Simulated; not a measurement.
# Fe2Cr4S8, a composed functional: a self-consistent calculation at fixed positions

Program: an electronic-structure code (development build), plane waves with its own PAW datasets. The cell is strained, with displaced atoms. It was generated, and needn't be a real material.

## Input

Lengths are in Å, energies in eV and positions fractional. Keys for the starting density, mixing and convergence are left out.

```yaml
crystal:
  lattice:
    - [0.044915, 5.000619, 5.084071]
    - [5.080627, 0.11606, 5.012926]
    - [5.146689, 4.995536, 0.049998]
  atoms:
    - { symbol: Fe, position: [0.034302, 0.977837, 0.978773] }
    - { symbol: Fe, position: [0.240117, 0.258477, 0.206509] }
    - { symbol: Cr, position: [0.64862, 0.620252, 0.628048] }
    - { symbol: Cr, position: [0.097134, 0.615524, 0.691978] }
    - { symbol: Cr, position: [0.573794, 0.578906, 0.162282] }
    - { symbol: Cr, position: [0.612949, 0.127935, 0.582242] }
    - { symbol: S, position: [0.38501, 0.364571, 0.369292] }
    - { symbol: S, position: [0.422549, 0.87183, 0.829999] }
    - { symbol: S, position: [0.374278, 0.375295, 0.83937] }
    - { symbol: S, position: [0.838081, 0.478619, 0.866281] }
    - { symbol: S, position: [0.858878, 0.364415, 0.411335] }
    - { symbol: S, position: [0.861709, 0.893613, 0.813068] }
    - { symbol: S, position: [0.317736, 0.909606, 0.408205] }
    - { symbol: S, position: [0.871996, 0.863934, 0.399518] }
kpoints:
  mp_grid: { grid: [3, 3, 3], shift: [0.0, 0.0, 0.5] }
magnetization:
  spin_polarized: false
scf:
  occupations: { method: fermi_dirac }
  lower_state_search: "off"
hamiltonian:
  pseudopotentials: { kind: paw }
  xc:
    exchange: { pbe: { weight: 1.0, kappa: 0.719, mu: 0.2685 } }
    correlation: pbe
basis:
  ecutwfc: 420
```

## Result

- Free energy: -29841.8031 eV per cell, -2131.5574 eV per atom (its zero depends on the PAW datasets)
- Energy extrapolated to zero smearing: -29841.3703 eV per cell
- Valence electrons: 136
- k-points at the start of the run: 14
- Spin: not polarised

Electrons near each atom are the smooth valence density's integral over a sphere (radii in Å: Fe 1.40, Cr 1.40, S 1.32). The spheres may overlap, only waves up to 11 Å⁻¹ are summed, and the values aren't ionic charges.

| Atom | Electrons |
|---|---|
| Fe 1 | 15.28 |
| Fe 2 | 16.08 |
| Cr 3 | 13.52 |
| Cr 4 | 14.06 |
| Cr 5 | 13.65 |
| Cr 6 | 13.79 |
| S 7 | 5.66 |
| S 8 | 5.55 |
| S 9 | 5.58 |
| S 10 | 5.78 |
| S 11 | 5.34 |
| S 12 | 5.47 |
| S 13 | 5.39 |
| S 14 | 5.41 |

Long-wave Fourier components of the smooth valence density, as its integral over the cell times exp(-iG·r), in electrons:

| h k l | d, Å | Re | Im |
|---|---|---|---|
| 1 1 1 | 5.875 | -3.09 | -10.1 |
| 1 0 0 | 5.805 | -3.85 | 0.66 |
| 0 0 1 | 5.795 | -4.36 | 8.74 |
| 0 1 0 | 5.695 | -7.07 | 2.57 |
| 0 1 1 | 5.090 | -14.0 | 1.92 |
| 1 1 0 | 5.022 | -0.07 | 1.35 |
| 1 0 1 | 4.938 | 0.54 | -5.79 |
| 1 1 2 | 3.584 | 20.1 | 3.74 |
| 1 0 -1 | 3.583 | 27.0 | -19.7 |
| 1 2 1 | 3.567 | 24.2 | 11.9 |
| 2 1 1 | 3.565 | 21.3 | 16.7 |
| 1 -1 0 | 3.506 | 25.4 | -10.0 |
| 0 1 -1 | 3.479 | 24.8 | -0.03 |
| 1 2 2 | 3.079 | 37.2 | -7.09 |

This state isn't known to be the ground state.
